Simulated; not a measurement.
# La2B2F8, r2SCAN with spin-orbit coupling: a self-consistent calculation at fixed positions

Program: an electronic-structure code (development build), plane waves with its own PAW datasets. The cell is a known structure type with other elements put in, then strained and with its atoms displaced. It was generated, and needn't be a real material.

## Input

Lengths are in Å, energies in eV and positions fractional. Keys for the starting density, mixing and convergence are left out.

```yaml
crystal:
  lattice:
    - [3.541035, 3.272142, 0.066119]
    - [3.597235, -3.333502, -0.107039]
    - [0.040649, -0.187806, -7.298682]
  atoms:
    - { symbol: La, position: [0.653581, 0.340834, 0.754733] }
    - { symbol: La, position: [0.356637, 0.653824, 0.252775] }
    - { symbol: B, position: [0.167993, 0.832184, 0.752909] }
    - { symbol: B, position: [0.843665, 0.170539, 0.251418] }
    - { symbol: F, position: [0.29516, 0.70704, 0.908902] }
    - { symbol: F, position: [0.711785, 0.291416, 0.414609] }
    - { symbol: F, position: [0.700088, 0.297736, 0.077505] }
    - { symbol: F, position: [0.281677, 0.697476, 0.586475] }
    - { symbol: F, position: [0.207132, 0.130553, 0.747626] }
    - { symbol: F, position: [0.807948, 0.8721, 0.258149] }
    - { symbol: F, position: [0.139873, 0.184137, 0.241494] }
    - { symbol: F, position: [0.885842, 0.792075, 0.74867] }
kpoints:
  mp_grid: { grid: [4, 4, 3], shift: [0.0, 0.0, 0.5] }
magnetization:
  noncollinear: true
  spin_orbit: true
scf:
  occupations: { method: fermi_dirac }
hamiltonian:
  pseudopotentials: { kind: paw_fr }
  xc: r2scan
basis:
  ecutwfc: 500
```

## Result

- Free energy: -19297.9526 eV per cell, -1608.1627 eV per atom (its zero depends on the PAW datasets)
- Energy extrapolated to zero smearing: -19297.7572 eV per cell
- Valence electrons: 84
- k-points at the start of the run: 26
- Spin: spinor wavefunctions, with every site's spin moment under 0.01 μB

Electrons near each atom are the smooth valence density's integral over a sphere (radii in Å: La 1.40, B 1.15, F 0.96). The spheres may overlap, only waves up to 11 Å⁻¹ are summed, and the values aren't ionic charges.

| Atom | Electrons |
|---|---|
| La 1 | 8.30 |
| La 2 | 8.29 |
| B 3 | 5.46 |
| B 4 | 4.70 |
| F 5 | 6.89 |
| F 6 | 6.82 |
| F 7 | 6.82 |
| F 8 | 6.83 |
| F 9 | 6.82 |
| F 10 | 6.82 |
| F 11 | 6.84 |
| F 12 | 6.88 |

Long-wave Fourier components of the smooth valence density, as its integral over the cell times exp(-iG·r), in electrons:

| h k l | d, Å | Re | Im |
|---|---|---|---|
| 0 0 1 | 7.291 | 0.05 | 0.54 |
| 0 1 0 | 4.886 | -0.37 | 0.09 |
| 1 0 0 | 4.805 | -0.17 | -0.79 |
| 0 1 1 | 4.147 | -7.17 | -1.73 |
| 1 0 -1 | 4.070 | -8.58 | -0.45 |
| 0 1 -1 | 3.976 | 7.23 | 0.17 |
| 1 0 1 | 3.957 | 7.17 | 0.39 |
| 0 0 2 | 3.646 | -25.3 | 0.70 |
| 1 1 0 | 3.569 | 25.3 | 0.72 |
| 1 -1 0 | 3.299 | -3.34 | -1.90 |
| 1 1 1 | 3.219 | -0.97 | -1.01 |
| 1 1 -1 | 3.192 | 1.26 | -0.99 |
| 1 -1 -1 | 3.066 | -13.3 | 1.10 |
| 0 1 2 | 2.988 | -11.3 | -0.81 |

A later search on this cell and these settings reached a state 24 meV per atom lower, so the state above isn't the ground state.
